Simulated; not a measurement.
# In2Ce4Ge4, a composed functional: a self-consistent calculation at fixed positions

Program: an electronic-structure code (development build), plane waves with its own PAW datasets. The cell is strained, with displaced atoms. It was generated, and needn't be a real material.

## Input

Lengths are in Å, energies in eV and positions fractional. Keys for the starting density, mixing and convergence are left out.

```yaml
crystal:
  lattice:
    - [7.364606, -0.096314, 0.003379]
    - [-0.096314, 7.371174, -0.087078]
    - [0.001958, -0.050442, 4.176694]
  atoms:
    - { symbol: In, position: [0.946591, 0.003354, 0.922859] }
    - { symbol: In, position: [0.535266, 0.521608, 0.972628] }
    - { symbol: Ce, position: [0.215435, 0.665241, 0.512764] }
    - { symbol: Ce, position: [0.307869, 0.222854, 0.476138] }
    - { symbol: Ce, position: [0.850682, 0.329788, 0.615997] }
    - { symbol: Ce, position: [0.672996, 0.839074, 0.441259] }
    - { symbol: Ge, position: [0.387627, 0.860379, 0.024852] }
    - { symbol: Ge, position: [0.145501, 0.393417, 0.007731] }
    - { symbol: Ge, position: [0.631948, 0.114334, 0.054744] }
    - { symbol: Ge, position: [0.874582, 0.631801, 0.049898] }
kpoints:
  mp_grid: { grid: [3, 3, 4], shift: [0.0, 0.0, 0.0] }
magnetization:
  spin_polarized: false
scf:
  occupations: { method: fermi_dirac, width: 0.0149 }
  lower_state_search: standard
hamiltonian:
  pseudopotentials: { kind: paw }
  xc: { exchange: r2scan, correlation: pbe }
basis:
  ecutwfc: 500
```

## Result

- Free energy: -54791.1526 eV per cell, -5479.1153 eV per atom (its zero depends on the PAW datasets)
- Energy extrapolated to zero smearing: -54791.1462 eV per cell
- Valence electrons: 130
- k-points at the start of the run: 19
- Spin: not polarised

Electrons near each atom are the smooth valence density's integral over a sphere (radii in Å: In 1.40, Ce 1.40, Ge 1.40). The spheres may overlap, only waves up to 11 Å⁻¹ are summed, and the values aren't ionic charges.

| Atom | Electrons |
|---|---|
| In 1 | 11.63 |
| In 2 | 11.62 |
| Ce 3 | 9.43 |
| Ce 4 | 9.42 |
| Ce 5 | 9.46 |
| Ce 6 | 9.57 |
| Ge 7 | 13.26 |
| Ge 8 | 13.39 |
| Ge 9 | 13.32 |
| Ge 10 | 13.25 |

Long-wave Fourier components of the smooth valence density, as its integral over the cell times exp(-iG·r), in electrons:

| h k l | d, Å | Re | Im |
|---|---|---|---|
| 0 1 0 | 7.368 | -3.69 | 2.79 |
| 1 0 0 | 7.363 | -2.10 | 4.28 |
| 1 -1 0 | 5.277 | -7.87 | 13.2 |
| 1 1 0 | 5.141 | -11.1 | 3.37 |
| 0 0 1 | 4.176 | 36.2 | -1.90 |
| 0 2 0 | 3.684 | 3.73 | 0.29 |
| 2 0 0 | 3.681 | -2.59 | 4.23 |
| 0 1 -1 | 3.671 | -5.67 | 5.31 |
| 1 0 1 | 3.633 | -1.28 | 13.9 |
| 1 0 -1 | 3.632 | -1.64 | -0.82 |
| 0 1 1 | 3.596 | 4.51 | 1.16 |
| 1 -2 0 | 3.329 | -14.1 | 7.20 |
| 2 -1 0 | 3.328 | 16.8 | 2.32 |
| 1 -1 1 | 3.303 | -4.74 | 5.60 |

This state isn't known to be the ground state.
